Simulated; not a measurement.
# Tb2MgH6, PBE +U: a self-consistent calculation at fixed positions

Program: an electronic-structure code (development build), plane waves with its own PAW datasets. The cell is a known structure type with other elements put in, at an estimated volume. It was generated, and needn't be a real material.

## Input

Lengths are in Å, energies in eV and positions fractional. Keys for the starting density, mixing and convergence are left out.

```yaml
crystal:
  lattice:
    - [5.397078, 0.0, 0.0]
    - [-2.698539, 4.67400934, 0.0]
    - [0.0, 0.0, 4.01909963]
  atoms:
    - { symbol: Tb, position: [0.3333, 0.6667, 0.2641], spin: 6.0 }
    - { symbol: Tb, position: [0.6667, 0.3333, 0.7359], spin: 6.0 }
    - { symbol: Mg, position: [0.0, 0.0, 0.0] }
    - { symbol: H, position: [0.8221, 0.1779, 0.243] }
    - { symbol: H, position: [0.8221, 0.6442, 0.243] }
    - { symbol: H, position: [0.3558, 0.1779, 0.243] }
    - { symbol: H, position: [0.1779, 0.8221, 0.757] }
    - { symbol: H, position: [0.6442, 0.8221, 0.757] }
    - { symbol: H, position: [0.1779, 0.3558, 0.757] }
kpoints:
  mp_grid: { grid: [4, 4, 5], shift: [0.0, 0.0, 0.0] }
magnetization:
  spin_polarized: true
scf:
  occupations: { method: fermi_dirac }
hamiltonian:
  pseudopotentials: { kind: paw }
  xc: pbe
  hubbard:
    projectors: all-electron-ortho-atomic
    sites: [{ species: Tb, l: f, u_eff: 5.55 }]
basis:
  ecutwfc: 420
```

## Result

- Free energy: -21908.1575 eV per cell, -2434.2397 eV per atom (its zero depends on the PAW datasets)
- Energy extrapolated to zero smearing: -21908.1199 eV per cell
- Valence electrons: 54
- k-points at the start of the run: 27
- Spin: collinear
- Total spin moment of the cell: about 13.7 μB

Electrons near each atom are the smooth valence density's integral over a sphere (radii in Å: Tb 1.40, Mg 1.40, H 0.66). The spheres may overlap, only waves up to 11 Å⁻¹ are summed, and the values aren't ionic charges. The spin moments are the program's own, from other spheres that don't overlap.

| Atom | Electrons | Spin moment, μB |
|---|---|---|
| Tb 1 | 16.66 | 6.17 |
| Tb 2 | 16.66 | 6.17 |
| Mg 3 | 9.24 | 0.01 |
| H 4 | 0.64 | -0.01 |
| H 5 | 0.64 | -0.01 |
| H 6 | 0.64 | -0.01 |
| H 7 | 0.64 | -0.01 |
| H 8 | 0.64 | -0.01 |
| H 9 | 0.64 | -0.01 |

Long-wave Fourier components of the smooth valence density, as its integral over the cell times exp(-iG·r), in electrons:

| h k l | d, Å | Re | Im |
|---|---|---|---|
| 0 1 0 | 4.674 | -6.06 | 0.00 |
| 1 0 0 | 4.674 | -6.06 | 0.00 |
| 1 -1 0 | 4.674 | -6.08 | 0.00 |
| 0 0 1 | 4.019 | 5.74 | 0.00 |
| 0 1 1 | 3.047 | 26.7 | 0.00 |
| 0 1 -1 | 3.047 | -10.3 | 0.00 |
| 1 0 1 | 3.047 | -10.3 | 0.00 |
| 1 0 -1 | 3.047 | 26.7 | 0.00 |
| 1 -1 1 | 3.047 | 26.7 | 0.00 |
| 1 -1 -1 | 3.047 | -10.3 | 0.00 |
| 1 1 0 | 2.699 | 26.4 | 0.00 |
| 2 -1 0 | 2.699 | 26.4 | 0.00 |
| 1 -2 0 | 2.699 | 26.4 | 0.00 |
| 0 2 0 | 2.337 | -4.54 | 0.00 |

This state isn't known to be the ground state. An open f shell has many self-consistent states, and a run often ends in a higher one.
